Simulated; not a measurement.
# Na2H2O4RhV, PBE: a self-consistent calculation at fixed positions

Program: an electronic-structure code (development build), plane waves with its own PAW datasets. The cell is a stack of two films. It was generated, and needn't be a real material.

## Input

Lengths are in Å, energies in eV and positions fractional. Keys for the starting density, mixing and convergence are left out.

```yaml
crystal:
  lattice:
    - [2.83628, 0.001791, -0.002791]
    - [-0.730756, -4.849418, 0.004461]
    - [-0.008282, -0.006564, 8.36586]
  atoms:
    - { symbol: Na, position: [0.261214, 0.758484, 0.200287] }
    - { symbol: Na, position: [0.769669, 0.8512, 0.522062] }
    - { symbol: H, position: [0.971748, 0.209583, 0.045286] }
    - { symbol: H, position: [0.513115, 0.296958, 0.365021] }
    - { symbol: O, position: [0.891458, 0.055705, 0.279363] }
    - { symbol: O, position: [0.42707, 0.15508, 0.596477] }
    - { symbol: O, position: [0.60868, 0.45058, 0.124011] }
    - { symbol: O, position: [0.110575, 0.533059, 0.443496] }
    - { symbol: Rh, position: [0.574846, 0.218218, 0.817569] }
    - { symbol: V, position: [0.063377, 0.723408, 0.816891] }
kpoints:
  mp_grid: { grid: [6, 4, 2], shift: [0.0, 0.0, 0.5] }
magnetization:
  spin_polarized: false
scf:
  occupations: { method: fermi_dirac }
  lower_state_search: "off"
hamiltonian:
  pseudopotentials: { kind: paw }
  xc: pbe
basis:
  ecutwfc: 420
```

## Result

- Free energy: -14575.0177 eV per cell, -1457.5018 eV per atom (its zero depends on the PAW datasets)
- Energy extrapolated to zero smearing: -14574.8238 eV per cell
- Valence electrons: 74
- k-points at the start of the run: 24
- Spin: not polarised

Electrons near each atom are the smooth valence density's integral over a sphere (radii in Å: Na 1.40, H 0.66, O 0.95, Rh 1.40, V 1.40). The spheres may overlap, only waves up to 11 Å⁻¹ are summed, and the values aren't ionic charges.

| Atom | Electrons |
|---|---|
| Na 1 | 8.88 |
| Na 2 | 8.94 |
| H 3 | 0.40 |
| H 4 | 0.32 |
| O 5 | 5.37 |
| O 6 | 5.49 |
| O 7 | 5.33 |
| O 8 | 5.35 |
| Rh 9 | 16.24 |
| V 10 | 11.75 |

Long-wave Fourier components of the smooth valence density, as its integral over the cell times exp(-iG·r), in electrons:

| h k l | d, Å | Re | Im |
|---|---|---|---|
| 0 0 1 | 8.366 | -1.27 | 9.01 |
| 0 1 0 | 4.849 | 3.69 | 2.45 |
| 0 1 1 | 4.198 | 2.73 | -0.23 |
| 0 1 -1 | 4.192 | -13.9 | -6.78 |
| 0 0 2 | 4.183 | -12.8 | 6.43 |
| 0 1 2 | 3.170 | -0.83 | 1.37 |
| 0 1 -2 | 3.165 | -5.87 | 1.98 |
| 1 0 0 | 2.804 | -1.83 | 2.38 |
| 0 0 3 | 2.789 | -29.5 | 1.48 |
| 1 0 -1 | 2.660 | 0.10 | 2.49 |
| 1 0 1 | 2.658 | -7.41 | -7.11 |
| 1 -1 0 | 2.602 | -10.2 | -12.0 |
| 1 -1 -1 | 2.486 | -21.2 | -4.53 |
| 1 -1 1 | 2.483 | 8.73 | -13.4 |

This state isn't known to be the ground state.
